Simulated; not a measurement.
# Cu2F4, PBE0: a self-consistent calculation at fixed positions

Program: an electronic-structure code (development build), plane waves with its own PAW datasets. The cell is strained, with displaced atoms. It was generated, and needn't be a real material.

## Input

Lengths are in Å, energies in eV and positions fractional. Keys for the starting density, mixing and convergence are left out.

```yaml
crystal:
  lattice:
    - [4.44573, 0.027193, -0.046233]
    - [0.026897, 4.377869, -0.13079]
    - [-0.406714, -0.097281, 3.236693]
  atoms:
    - { symbol: Cu, position: [0.995475, 0.996987, 0.991993], spin: 1.0 }
    - { symbol: Cu, position: [0.494193, 0.497649, 0.478559], spin: 1.0 }
    - { symbol: F, position: [0.294973, 0.308147, 0.048416] }
    - { symbol: F, position: [0.19788, 0.804751, 0.472717] }
    - { symbol: F, position: [0.707936, 0.708928, 0.953024] }
    - { symbol: F, position: [0.789758, 0.209737, 0.532826] }
kpoints:
  mp_grid: { grid: [2, 3, 3], shift: [0, 0, 0] }
magnetization:
  spin_polarized: true
scf:
  occupations: { method: methfessel_paxton, width: 0.01 }
  lower_state_search: full
hamiltonian:
  pseudopotentials: { kind: paw }
  xc: pbe0
basis:
  ecutwfc: 420
```

## Result

The hybrid ran on the mesh above. Its free energy and density were then corrected to a 4×4×6 mesh, by adding the change that a PBE run showed between the two meshes.

- Free energy: -16480.5783 eV per cell, -2746.7631 eV per atom (its zero depends on the PAW datasets)
- Valence electrons: 66
- k-points at the start of the run: 10
- Spin: collinear
- Total spin moment of the cell: about 0.0 μB

Electrons near each atom are the smooth valence density's integral over a sphere (radii in Å: Cu 1.40, F 0.96). The spheres may overlap, only waves up to 11 Å⁻¹ are summed, and the values aren't ionic charges. The spin moments are the program's own, from other spheres that don't overlap.

| Atom | Electrons | Spin moment, μB |
|---|---|---|
| Cu 1 | 19.18 | -0.81 |
| Cu 2 | 19.71 | 0.79 |
| F 3 | 6.85 | 0.01 |
| F 4 | 6.81 | 0.01 |
| F 5 | 6.82 | -0.01 |
| F 6 | 6.82 | 0.01 |

Long-wave Fourier components of the smooth valence density, as its integral over the cell times exp(-iG·r), in electrons:

| h k l | d, Å | Re | Im |
|---|---|---|---|
| 1 0 0 | 4.405 | 0.18 | 0.05 |
| 0 1 0 | 4.372 | -0.17 | 0.11 |
| 0 0 1 | 3.228 | -0.21 | -1.10 |
| 1 1 0 | 3.110 | 31.0 | 1.96 |
| 1 -1 0 | 3.096 | 30.9 | 0.16 |
| 1 0 -1 | 2.789 | 27.0 | -1.72 |
| 0 1 -1 | 2.673 | 22.2 | -1.91 |
| 0 1 1 | 2.527 | 19.6 | 3.30 |
| 1 0 1 | 2.451 | 16.2 | 3.24 |
| 1 1 -1 | 2.411 | -18.4 | 1.47 |
| 1 -1 -1 | 2.296 | 17.0 | 2.21 |
| 2 0 0 | 2.203 | 9.50 | 1.17 |
| 0 2 0 | 2.186 | 10.0 | 2.26 |
| 1 -1 1 | 2.178 | 14.8 | -0.42 |

This state isn't known to be the ground state.
